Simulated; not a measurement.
# Pr2Cr2V6, r2SCAN: a self-consistent calculation at fixed positions

Program: an electronic-structure code (development build), plane waves with its own PAW datasets. The cell is a known structure type with other elements put in, at an estimated volume. It was generated, and needn't be a real material.

## Input

Lengths are in Å, energies in eV and positions fractional. Keys for the starting density, mixing and convergence are left out.

```yaml
crystal:
  lattice:
    - [2.96678671, 5.13862035, 0.0]
    - [-2.96678671, 5.13862035, 0.0]
    - [0.0, 0.0, 5.51786685]
  atoms:
    - { symbol: Pr, position: [0.3333, 0.3334, 0.75] }
    - { symbol: Pr, position: [0.6666, 0.6667, 0.25] }
    - { symbol: Cr, position: [0.0, 0.0, 0.0] }
    - { symbol: Cr, position: [0.0, 0.0, 0.5] }
    - { symbol: V, position: [0.19335, 0.19335, 0.25] }
    - { symbol: V, position: [0.80665, 0.3867, 0.75] }
    - { symbol: V, position: [0.6133, 0.19335, 0.25] }
    - { symbol: V, position: [0.80665, 0.80665, 0.75] }
    - { symbol: V, position: [0.19335, 0.6133, 0.25] }
    - { symbol: V, position: [0.3867, 0.80665, 0.75] }
kpoints:
  mp_grid: { grid: [4, 4, 3], shift: [0.0, 0.0, 0.5] }
magnetization:
  spin_polarized: false
scf:
  occupations: { method: fermi_dirac }
  lower_state_search: standard
hamiltonian:
  pseudopotentials: { kind: paw }
  xc: r2scan
basis:
  ecutwfc: 500
```

## Result

- Free energy: -38157.7969 eV per cell, -3815.7797 eV per atom (its zero depends on the PAW datasets)
- Energy extrapolated to zero smearing: -38157.4556 eV per cell
- Valence electrons: 132
- k-points at the start of the run: 14
- Spin: not polarised

Electrons near each atom are the smooth valence density's integral over a sphere (radii in Å: Pr 1.40, Cr 1.40, V 1.40). The spheres may overlap, only waves up to 11 Å⁻¹ are summed, and the values aren't ionic charges.

| Atom | Electrons |
|---|---|
| Pr 1 | 10.57 |
| Pr 2 | 10.57 |
| Cr 3 | 13.90 |
| Cr 4 | 13.90 |
| V 5 | 12.37 |
| V 6 | 12.37 |
| V 7 | 12.37 |
| V 8 | 12.37 |
| V 9 | 12.37 |
| V 10 | 12.37 |

Long-wave Fourier components of the smooth valence density, as its integral over the cell times exp(-iG·r), in electrons:

| h k l | d, Å | Re | Im |
|---|---|---|---|
| 0 1 0 | 5.139 | 13.3 | 0.00 |
| 1 0 0 | 5.139 | 13.3 | 0.00 |
| 1 1 0 | 5.139 | 13.3 | 0.00 |
| 0 1 1 | 3.760 | -10.8 | 0.00 |
| 0 1 -1 | 3.760 | 10.8 | 0.00 |
| 1 0 1 | 3.760 | -10.8 | 0.00 |
| 1 0 -1 | 3.760 | 10.8 | 0.00 |
| 1 1 1 | 3.760 | 10.8 | 0.00 |
| 1 1 -1 | 3.760 | -10.8 | 0.00 |
| 1 -1 0 | 2.967 | 17.2 | 0.01 |
| 1 2 0 | 2.967 | 17.2 | 0.00 |
| 2 1 0 | 2.967 | 17.2 | 0.00 |
| 0 0 2 | 2.759 | -38.7 | 0.00 |
| 0 2 0 | 2.569 | -7.42 | 0.00 |

This state isn't known to be the ground state.
